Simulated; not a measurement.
# Sr2Pd4, PBE0: a self-consistent calculation at fixed positions

Program: an electronic-structure code (development build), plane waves with its own PAW datasets. The cell is strained, with displaced atoms. It was generated, and needn't be a real material.

## Input

Lengths are in Å, energies in eV and positions fractional. Keys for the starting density, mixing and convergence are left out.

```yaml
crystal:
  lattice:
    - [0.036368, 3.827574, 3.895002]
    - [3.795269, -0.013159, 3.944529]
    - [3.821552, 3.903384, -0.039442]
  atoms:
    - { symbol: Sr, position: [0.964085, 0.020207, 0.975115], spin: 0.0 }
    - { symbol: Sr, position: [0.252689, 0.252781, 0.242278], spin: 0.0 }
    - { symbol: Pd, position: [0.703756, 0.64496, 0.598553], spin: 1.0 }
    - { symbol: Pd, position: [0.082711, 0.640631, 0.6456], spin: 1.0 }
    - { symbol: Pd, position: [0.634621, 0.590416, 0.160197], spin: 1.0 }
    - { symbol: Pd, position: [0.551107, 0.153974, 0.638591], spin: 1.0 }
kpoints:
  mp_grid: { grid: [2, 2, 2], shift: [0, 0, 0] }
magnetization:
  spin_polarized: true
scf:
  occupations: { method: fermi_dirac }
hamiltonian:
  pseudopotentials: { kind: paw }
  xc: pbe0
basis:
  ecutwfc: 420
```

## Result

The hybrid ran on the mesh above. Its free energy and density were then corrected to a 4×4×4 mesh, by adding the change that a PBE run showed between the two meshes.

- Free energy: -34994.3330 eV per cell, -5832.3888 eV per atom (its zero depends on the PAW datasets)
- Valence electrons: 92
- k-points at the start of the run: 8
- Spin: collinear, with every site's spin moment under 0.01 μB

Electrons near each atom are the smooth valence density's integral over a sphere (radii in Å: Sr 1.40, Pd 1.40). The spheres may overlap, only waves up to 11 Å⁻¹ are summed, and the values aren't ionic charges.

| Atom | Electrons |
|---|---|
| Sr 1 | 8.15 |
| Sr 2 | 8.15 |
| Pd 3 | 17.70 |
| Pd 4 | 17.71 |
| Pd 5 | 17.43 |
| Pd 6 | 17.49 |

Long-wave Fourier components of the smooth valence density, as its integral over the cell times exp(-iG·r), in electrons:

| h k l | d, Å | Re | Im |
|---|---|---|---|
| 0 0 1 | 4.518 | -15.7 | 13.5 |
| 0 1 0 | 4.476 | -16.0 | 11.3 |
| 1 1 1 | 4.459 | -9.02 | -19.6 |
| 1 0 0 | 4.402 | -8.80 | 17.2 |
| 1 1 0 | 3.939 | -12.2 | 2.80 |
| 1 0 1 | 3.871 | 2.25 | 3.06 |
| 0 1 1 | 3.790 | 1.15 | -0.11 |
| 0 1 -1 | 2.793 | 8.73 | -7.90 |
| 1 2 1 | 2.735 | 9.68 | 7.23 |
| 1 1 2 | 2.731 | 8.51 | 8.15 |
| 2 1 1 | 2.730 | 10.2 | 12.7 |
| 1 0 -1 | 2.727 | 5.16 | -6.84 |
| 1 -1 0 | 2.686 | 9.41 | -15.6 |
| 1 1 -1 | 2.380 | 28.5 | -6.10 |

This state isn't known to be the ground state.
